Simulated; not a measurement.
# Ca2H2Br2, a composed functional: a self-consistent calculation at fixed positions

Program: an electronic-structure code (development build), plane waves with its own PAW datasets. The cell is strained, with displaced atoms. It was generated, and needn't be a real material.

## Input

Lengths are in Å, energies in eV and positions fractional. Keys for the starting density, mixing and convergence are left out.

```yaml
crystal:
  lattice:
    - [3.757119, -0.067532, -0.008685]
    - [-0.067532, 3.980924, 0.020355]
    - [-0.017809, 0.041738, 7.991167]
  atoms:
    - { symbol: Ca, position: [0.003092, 0.498727, 0.14838] }
    - { symbol: Ca, position: [0.479849, 0.016277, 0.863281] }
    - { symbol: H, position: [0.010065, 0.996722, 0.993698] }
    - { symbol: H, position: [0.484776, 0.487376, 0.007025] }
    - { symbol: Br, position: [0.99919, 0.496318, 0.677945] }
    - { symbol: Br, position: [0.495631, 0.011944, 0.326707] }
kpoints:
  mp_grid: { grid: [3, 3, 1], shift: [0, 0, 0] }
magnetization:
  spin_polarized: false
scf:
  occupations: { method: gaussian, width: 0.1521 }
hamiltonian:
  pseudopotentials: { kind: paw }
  xc: { preset: r2scan0, exx: 0.296 }
basis:
  ecutwfc: 500
```

## Result

The hybrid ran on the mesh above. Its free energy and density were then corrected to a 5×5×3 mesh, by adding the change that an r2SCAN run showed between the two meshes.

- Free energy: -9268.3753 eV per cell, -1544.7292 eV per atom (its zero depends on the PAW datasets)
- Valence electrons: 36
- k-points at the start of the run: 5
- Spin: not polarised

Electrons near each atom are the smooth valence density's integral over a sphere (radii in Å: Ca 1.40, H 0.66, Br 1.40). The spheres may overlap, only waves up to 11 Å⁻¹ are summed, and the values aren't ionic charges.

| Atom | Electrons |
|---|---|
| Ca 1 | 8.39 |
| Ca 2 | 8.41 |
| H 3 | 0.71 |
| H 4 | 0.71 |
| Br 5 | 6.13 |
| Br 6 | 6.14 |

Long-wave Fourier components of the smooth valence density, as its integral over the cell times exp(-iG·r), in electrons:

| h k l | d, Å | Re | Im |
|---|---|---|---|
| 0 0 1 | 7.991 | 7.46 | -0.31 |
| 0 0 2 | 3.995 | -6.17 | 0.34 |
| 0 1 0 | 3.979 | -0.04 | -1.25 |
| 1 0 0 | 3.755 | 0.06 | -1.20 |
| 0 1 1 | 3.576 | 0.52 | 2.72 |
| 0 1 -1 | 3.547 | -0.02 | -3.42 |
| 1 0 -1 | 3.404 | -0.61 | 2.33 |
| 1 0 1 | 3.393 | 0.16 | -3.72 |
| 0 1 2 | 2.834 | 1.49 | 14.8 |
| 0 1 -2 | 2.805 | 0.29 | -14.2 |
| 1 -1 0 | 2.780 | -13.6 | -1.30 |
| 1 0 -2 | 2.742 | -1.46 | 13.8 |
| 1 0 2 | 2.731 | -0.24 | -13.6 |
| 1 1 0 | 2.685 | -13.1 | 0.08 |

This state isn't known to be the ground state.
